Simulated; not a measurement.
# NaCl, PBE: a self-consistent calculation at fixed positions

Program: an electronic-structure code (development build), plane waves with its own PAW datasets. The cell matches entry 9006373 of the Crystallography Open Database, at 0.979 times its volume per atom.

## Input

Lengths are in Å, energies in eV and positions fractional. Keys for the starting density, mixing and convergence are left out.

```yaml
crystal:
  lattice:
    - [0.0, 2.79394, 2.79394]
    - [2.79394, 0.0, 2.79394]
    - [2.79394, 2.79394, 0.0]
  atoms:
    - { symbol: Na, position: [0.0, 0.0, 0.0] }
    - { symbol: Cl, position: [0.5, 0.5, 0.5] }
kpoints:
  mp_grid: { grid: [6, 6, 6], shift: [0.0, 0.0, 0.0] }
magnetization:
  spin_polarized: false
scf:
  occupations: { method: fermi_dirac }
  lower_state_search: "off"
hamiltonian:
  pseudopotentials: { kind: paw }
  xc: pbe
basis:
  ecutwfc: 420
```

## Result

- Free energy: -2569.5431 eV per cell, -1284.7716 eV per atom (its zero depends on the PAW datasets)
- Energy extrapolated to zero smearing: -2569.5431 eV per cell
- Valence electrons: 16
- k-points at the start of the run: 16
- Spin: not polarised

Electrons near each atom are the smooth valence density's integral over a sphere (radii in Å: Na 1.40, Cl 1.28). The spheres may overlap, only waves up to 11 Å⁻¹ are summed, and the values aren't ionic charges.

| Atom | Electrons |
|---|---|
| Na 1 | 8.28 |
| Cl 2 | 6.26 |

Long-wave Fourier components of the smooth valence density, as its integral over the cell times exp(-iG·r), in electrons:

| h k l | d, Å | Re | Im |
|---|---|---|---|
| 0 0 1 | 3.226 | 2.91 | 0.00 |
| 0 1 0 | 3.226 | 2.91 | 0.00 |
| 1 0 0 | 3.226 | 2.91 | 0.00 |
| 1 1 1 | 3.226 | 2.91 | 0.00 |
| 0 1 1 | 2.794 | 9.64 | 0.00 |
| 1 0 1 | 2.794 | 9.64 | 0.00 |
| 1 1 0 | 2.794 | 9.64 | 0.00 |
| 0 1 -1 | 1.976 | 6.59 | 0.00 |
| 1 0 -1 | 1.976 | 6.59 | 0.00 |
| 1 1 2 | 1.976 | 6.59 | 0.00 |
| 1 2 1 | 1.976 | 6.59 | 0.00 |
| 1 -1 0 | 1.976 | 6.59 | 0.00 |
| 2 1 1 | 1.976 | 6.59 | 0.00 |
| 1 1 -1 | 1.685 | 3.98 | 0.00 |

This state isn't known to be the ground state.
